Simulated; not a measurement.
# TeCs2, a composed functional: a self-consistent calculation at fixed positions

Program: an electronic-structure code (development build), plane waves with its own PAW datasets. The cell is a known structure type with other elements put in, then strained and with its atoms displaced. It was generated, and needn't be a real material.

## Input

Lengths are in Å, energies in eV and positions fractional. Keys for the starting density, mixing and convergence are left out.

```yaml
crystal:
  lattice:
    - [0.026356, 4.473122, 4.442913]
    - [4.485348, 0.003304, 4.465965]
    - [4.490538, 4.501364, -0.001886]
  atoms:
    - { symbol: Te, position: [0.899681, 0.044892, 0.034069] }
    - { symbol: Cs, position: [0.279063, 0.260162, 0.215473] }
    - { symbol: Cs, position: [0.713754, 0.70707, 0.809489] }
kpoints:
  mp_grid: { grid: [4, 4, 4], shift: [0.0, 0.0, 0.5] }
magnetization:
  spin_polarized: false
scf:
  occupations: { method: gaussian, width: 0.0386 }
  lower_state_search: "off"
hamiltonian:
  pseudopotentials: { kind: paw }
  xc: { exchange: { pbe: 0.23, rpbe: 0.77 }, correlation: pbe }
basis:
  ecutwfc: 420
```

## Result

- Free energy: -18345.7068 eV per cell, -6115.2356 eV per atom (its zero depends on the PAW datasets)
- Energy extrapolated to zero smearing: -18345.7068 eV per cell
- Valence electrons: 34
- k-points at the start of the run: 32
- Spin: not polarised

Electrons near each atom are the smooth valence density's integral over a sphere (radii in Å: Te 1.40, Cs 1.40). The spheres may overlap, only waves up to 11 Å⁻¹ are summed, and the values aren't ionic charges.

| Atom | Electrons |
|---|---|
| Te 1 | 14.18 |
| Cs 2 | 6.72 |
| Cs 3 | 6.71 |

Long-wave Fourier components of the smooth valence density, as the integral over the cell of the density times exp(-iG·r), in electrons:

| h k l | d, Å | Re | Im |
|---|---|---|---|
| 0 0 1 | 5.177 | 16.6 | -3.14 |
| 1 1 1 | 5.174 | 14.3 | 1.85 |
| 0 1 0 | 5.169 | 11.0 | -3.96 |
| 1 0 0 | 5.134 | 8.48 | 7.88 |
| 1 0 1 | 4.486 | 0.97 | 5.59 |
| 0 1 1 | 4.475 | 0.57 | -6.15 |
| 1 1 0 | 4.455 | 2.04 | 3.01 |
| 1 1 2 | 3.179 | 16.4 | -0.99 |
| 0 1 -1 | 3.170 | 15.7 | 0.38 |
| 1 2 1 | 3.165 | 16.1 | -0.51 |
| 1 -1 0 | 3.157 | 12.5 | 7.24 |
| 2 1 1 | 3.152 | 13.4 | 7.24 |
| 1 0 -1 | 3.150 | 12.2 | 7.92 |
| 1 0 2 | 2.711 | 6.48 | 1.94 |

This state isn't known to be the ground state.
